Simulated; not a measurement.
# Pt2Bi2, r2SCAN: a self-consistent calculation at fixed positions

Program: an electronic-structure code (development build), plane waves with its own PAW datasets. The cell is a known structure type with other elements put in, then strained and with its atoms displaced. It was generated, and needn't be a real material.

## Input

Lengths are in Å, energies in eV and positions fractional. Keys for the starting density, mixing and convergence are left out.

```yaml
crystal:
  lattice:
    - [4.340991, 0.089025, 0.025289]
    - [-2.093397, 3.655901, 0.031691]
    - [0.035992, 0.072862, 6.050087]
  atoms:
    - { symbol: Pt, position: [0.007893, 0.999259, 0.008507] }
    - { symbol: Pt, position: [0.012182, 0.009095, 0.495807] }
    - { symbol: Bi, position: [0.336717, 0.670674, 0.248106] }
    - { symbol: Bi, position: [0.667749, 0.333028, 0.754219] }
kpoints:
  mp_grid: { grid: [5, 5, 3], shift: [0.0, 0.0, 0.0] }
magnetization:
  spin_polarized: false
scf:
  occupations: { method: fermi_dirac }
  lower_state_search: "off"
hamiltonian:
  pseudopotentials: { kind: paw }
  xc: r2scan
basis:
  ecutwfc: 500
```

## Result

- Free energy: -49896.4946 eV per cell, -12474.1237 eV per atom (its zero depends on the PAW datasets)
- Energy extrapolated to zero smearing: -49896.4451 eV per cell
- Valence electrons: 66
- k-points at the start of the run: 38
- Spin: not polarised

Electrons near each atom are the smooth valence density's integral over a sphere (radii in Å: Pt 1.40, Bi 1.40). The spheres may overlap, only waves up to 11 Å⁻¹ are summed, and the values aren't ionic charges.

| Atom | Electrons |
|---|---|
| Pt 1 | 16.96 |
| Pt 2 | 16.94 |
| Bi 3 | 12.81 |
| Bi 4 | 12.77 |

Long-wave Fourier components of the smooth valence density, as its integral over the cell times exp(-iG·r), in electrons:

| h k l | d, Å | Re | Im |
|---|---|---|---|
| 0 0 1 | 6.048 | 0.46 | -1.26 |
| 1 0 0 | 3.811 | 16.2 | -1.51 |
| 0 1 0 | 3.697 | 16.3 | -0.57 |
| 1 -1 0 | 3.676 | 15.9 | -0.92 |
| 1 0 1 | 3.256 | -14.9 | -0.30 |
| 1 0 -1 | 3.193 | 14.3 | 1.13 |
| 0 1 1 | 3.188 | 14.4 | -0.48 |
| 1 -1 -1 | 3.145 | -14.4 | 0.44 |
| 1 -1 1 | 3.138 | 14.0 | -1.44 |
| 0 1 -1 | 3.122 | -14.4 | 1.67 |
| 0 0 2 | 3.024 | 6.13 | -0.36 |
| 1 0 2 | 2.394 | 22.4 | -1.68 |
| 0 1 2 | 2.369 | 22.7 | -1.05 |
| 1 0 -2 | 2.344 | 22.5 | -0.59 |

This state isn't known to be the ground state.
